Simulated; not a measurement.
# F6FeSb, r2SCAN +U: a self-consistent calculation at fixed positions

Program: an electronic-structure code (development build), plane waves with its own PAW datasets. The cell is a known structure type with other elements put in, then strained and with its atoms displaced. It was generated, and needn't be a real material.

## Input

Lengths are in Å, energies in eV and positions fractional. Keys for the starting density, mixing and convergence are left out.

```yaml
crystal:
  lattice:
    - [5.230749, -0.027929, -0.043985]
    - [-2.639562, 4.753804, -0.052775]
    - [-2.662562, 1.517117, 4.8375]
  atoms:
    - { symbol: F, position: [0.414915, 0.985525, 0.252306] }
    - { symbol: F, position: [0.017755, 0.200133, 0.24482] }
    - { symbol: F, position: [0.808085, 0.573982, 0.251254] }
    - { symbol: F, position: [0.582469, 0.027451, 0.748263] }
    - { symbol: F, position: [0.969041, 0.816034, 0.740084] }
    - { symbol: F, position: [0.183401, 0.413834, 0.753804] }
    - { symbol: Fe, position: [0.508926, 0.501944, 0.500132] }
    - { symbol: Sb, position: [0.001865, 0.998333, 0.007501] }
kpoints:
  mp_grid: { grid: [4, 4, 4], shift: [0.5, 0.0, 0.5] }
magnetization:
  spin_polarized: true
scf:
  occupations: { method: fermi_dirac }
hamiltonian:
  pseudopotentials: { kind: paw }
  xc: r2scan
  hubbard:
    projectors: all-electron-ortho-atomic
    sites: [{ species: Fe, l: d, u_eff: 2.95 }]
basis:
  ecutwfc: 500
```

## Result

- Free energy: -15842.1189 eV per cell, -1980.2649 eV per atom (its zero depends on the PAW datasets)
- Energy extrapolated to zero smearing: -15842.0853 eV per cell
- Valence electrons: 73
- k-points at the start of the run: 32
- Spin: collinear
- Total spin moment of the cell: about 3.5 μB

Electrons near each atom are the smooth valence density's integral over a sphere (radii in Å: F 0.96, Fe 1.40, Sb 1.40). The spheres may overlap, only waves up to 11 Å⁻¹ are summed, and the values aren't ionic charges. The spin moments are the program's own, from other spheres that don't overlap.

| Atom | Electrons | Spin moment, μB |
|---|---|---|
| F 1 | 6.73 | -0.05 |
| F 2 | 6.70 | -0.04 |
| F 3 | 6.68 | -0.05 |
| F 4 | 6.71 | -0.05 |
| F 5 | 6.70 | -0.04 |
| F 6 | 6.68 | -0.04 |
| Fe 7 | 14.34 | 3.68 |
| Sb 8 | 13.26 | -0.08 |

Eigenvalues of the Hubbard occupation matrices (spin up; spin down):

- Fe 7 3d: 1.00 1.00 1.00 1.00 1.00; 0.01 0.01 0.04 0.06 1.00

Long-wave Fourier components of the smooth valence density, as its integral over the cell times exp(-iG·r), in electrons:

| h k l | d, Å | Re | Im |
|---|---|---|---|
| 0 0 1 | 4.838 | -2.18 | -0.51 |
| 0 1 0 | 4.547 | 3.97 | -0.90 |
| 1 -1 -1 | 4.384 | 4.49 | 0.66 |
| 1 0 0 | 4.312 | 4.27 | 1.17 |
| 1 0 -1 | 3.913 | 19.4 | -0.75 |
| 0 1 1 | 3.911 | 18.5 | -0.42 |
| 1 -1 0 | 3.886 | 18.8 | -0.78 |
| 0 1 -1 | 2.926 | 22.6 | -0.84 |
| 1 -1 -2 | 2.848 | 22.8 | 0.65 |
| 1 0 1 | 2.798 | 21.8 | -1.19 |
| 1 -2 -1 | 2.717 | 5.11 | -0.44 |
| 1 1 0 | 2.691 | 4.65 | -1.01 |
| 2 -1 -1 | 2.615 | 5.01 | -2.02 |
| 1 0 -2 | 2.482 | -7.84 | 1.56 |

This state isn't known to be the ground state.
